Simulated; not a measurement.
# Ag2Al2O4, a composed functional: a self-consistent calculation at fixed positions

Program: an electronic-structure code (development build), plane waves with its own PAW datasets. The cell is disordered. It was generated, and needn't be a real material.

## Input

Lengths are in Å, energies in eV and positions fractional. Keys for the starting density, mixing and convergence are left out.

```yaml
crystal:
  lattice:
    - [5.055093, -0.05298, -0.342102]
    - [-0.326753, 4.372603, -0.690245]
    - [0.021986, 0.412604, 4.028756]
  atoms:
    - { symbol: Ag, position: [0.339079, 0.107364, 0.524564] }
    - { symbol: Ag, position: [0.547198, 0.610778, 0.235312] }
    - { symbol: Al, position: [0.794291, 0.393753, 0.745684] }
    - { symbol: Al, position: [0.862778, 0.10163, 0.234663] }
    - { symbol: O, position: [0.203044, 0.503208, 0.82288] }
    - { symbol: O, position: [0.050612, 0.689909, 0.47701] }
    - { symbol: O, position: [0.123968, 0.89281, 0.930214] }
    - { symbol: O, position: [0.67878, 0.859789, 0.794144] }
kpoints:
  mp_grid: { grid: [4, 4, 5], shift: [0.0, 0.5, 0.5] }
magnetization:
  spin_polarized: false
scf:
  occupations: { method: fermi_dirac }
  lower_state_search: "off"
hamiltonian:
  pseudopotentials: { kind: paw }
  xc:
    exchange: { pbe: { weight: 1.0, kappa: 1.092, mu: 0.2294 } }
    correlation: pbe
basis:
  ecutwfc: 420
```

## Result

- Free energy: -18551.4451 eV per cell, -2318.9306 eV per atom (its zero depends on the PAW datasets)
- Energy extrapolated to zero smearing: -18551.3807 eV per cell
- Valence electrons: 68
- k-points at the start of the run: 40
- Spin: not polarised

Electrons near each atom are the smooth valence density's integral over a sphere (radii in Å: Ag 1.40, Al 1.40, O 0.95). The spheres may overlap, only waves up to 11 Å⁻¹ are summed, and the values aren't ionic charges.

| Atom | Electrons |
|---|---|
| Ag 1 | 18.21 |
| Ag 2 | 18.18 |
| Al 3 | 2.40 |
| Al 4 | 2.31 |
| O 5 | 5.46 |
| O 6 | 5.48 |
| O 7 | 5.47 |
| O 8 | 5.58 |

Long-wave Fourier components of the smooth valence density, as the integral over the cell of the density times exp(-iG·r), in electrons:

| h k l | d, Å | Re | Im |
|---|---|---|---|
| 1 0 0 | 5.042 | -14.4 | -11.9 |
| 0 1 0 | 4.419 | 0.54 | 10.8 |
| 0 0 1 | 4.035 | -10.1 | -1.79 |
| 1 -1 0 | 3.458 | 11.8 | -7.63 |
| 1 0 -1 | 3.259 | -1.95 | -2.15 |
| 1 1 0 | 3.203 | -5.88 | -6.27 |
| 0 1 -1 | 3.072 | -12.5 | -3.07 |
| 1 0 1 | 3.052 | 10.6 | 19.7 |
| 0 1 1 | 2.895 | -1.58 | 18.6 |
| 1 -1 1 | 2.626 | 3.17 | 4.55 |
| 1 -1 -1 | 2.625 | 1.93 | 22.8 |
| 1 1 -1 | 2.621 | 25.6 | 11.3 |
| 2 0 0 | 2.521 | 1.67 | -7.31 |
| 1 1 1 | 2.410 | 0.95 | -9.70 |

This state isn't known to be the ground state.
